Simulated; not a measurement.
# Rh2Mo, PBEsol with spin-orbit coupling: a self-consistent calculation at fixed positions

Program: an electronic-structure code (development build), plane waves with its own PAW datasets. The cell is a known structure type with other elements put in, then strained and with its atoms displaced. It was generated, and needn't be a real material.

## Input

Lengths are in Å, energies in eV and positions fractional. Keys for the starting density, mixing and convergence are left out.

```yaml
crystal:
  lattice:
    - [0.003054, 0.004618, 3.685944]
    - [2.642665, 0.005068, 0.002145]
    - [1.327408, 3.890051, -1.837035]
  atoms:
    - { symbol: Rh, position: [0.358404, 0.681721, 0.688862] }
    - { symbol: Rh, position: [0.656196, 0.380048, 0.288098] }
    - { symbol: Mo, position: [0.979528, 0.015525, 0.012086] }
kpoints:
  mp_grid: { grid: [5, 7, 5], shift: [0.5, 0.5, 0.5] }
magnetization:
  noncollinear: true
  spin_orbit: true
scf:
  occupations: { method: gaussian, width: 0.0219 }
hamiltonian:
  pseudopotentials: { kind: paw_fr }
  xc: pbesol
basis:
  ecutwfc: 420
```

## Result

- Free energy: -17578.8033 eV per cell, -5859.6011 eV per atom (its zero depends on the PAW datasets)
- Energy extrapolated to zero smearing: -17578.8031 eV per cell
- Valence electrons: 48
- k-points at the start of the run: 88
- Spin: spinor wavefunctions, with every site's spin moment under 0.01 μB

Electrons near each atom are the smooth valence density's integral over a sphere (radii in Å: Rh 1.40, Mo 1.40). The spheres may overlap, only waves up to 11 Å⁻¹ are summed, and the values aren't ionic charges.

| Atom | Electrons |
|---|---|
| Rh 1 | 16.96 |
| Rh 2 | 17.06 |
| Mo 3 | 13.44 |

Long-wave Fourier components of the smooth valence density, as its integral over the cell times exp(-iG·r), in electrons:

| h k l | d, Å | Re | Im |
|---|---|---|---|
| 0 0 1 | 3.890 | 1.85 | -1.29 |
| 1 0 0 | 3.334 | -5.27 | 1.74 |
| 1 0 -1 | 3.328 | -5.08 | 3.36 |
| 0 1 1 | 2.505 | -4.48 | 0.22 |
| 0 1 0 | 2.499 | -4.10 | 1.42 |
| 1 1 0 | 2.149 | 19.2 | -3.35 |
| 1 -1 -1 | 2.146 | 19.3 | 2.57 |
| 1 0 1 | 2.123 | 18.6 | 0.61 |
| 1 0 -2 | 2.118 | 18.1 | -1.29 |
| 0 0 2 | 1.945 | -6.18 | -2.14 |
| 1 1 1 | 1.885 | 0.36 | 0.41 |
| 1 -1 -2 | 1.880 | -0.09 | 1.41 |
| 1 -1 0 | 1.878 | 0.10 | 0.31 |
| 1 1 -1 | 1.878 | 0.20 | 1.59 |

This state isn't known to be the ground state.
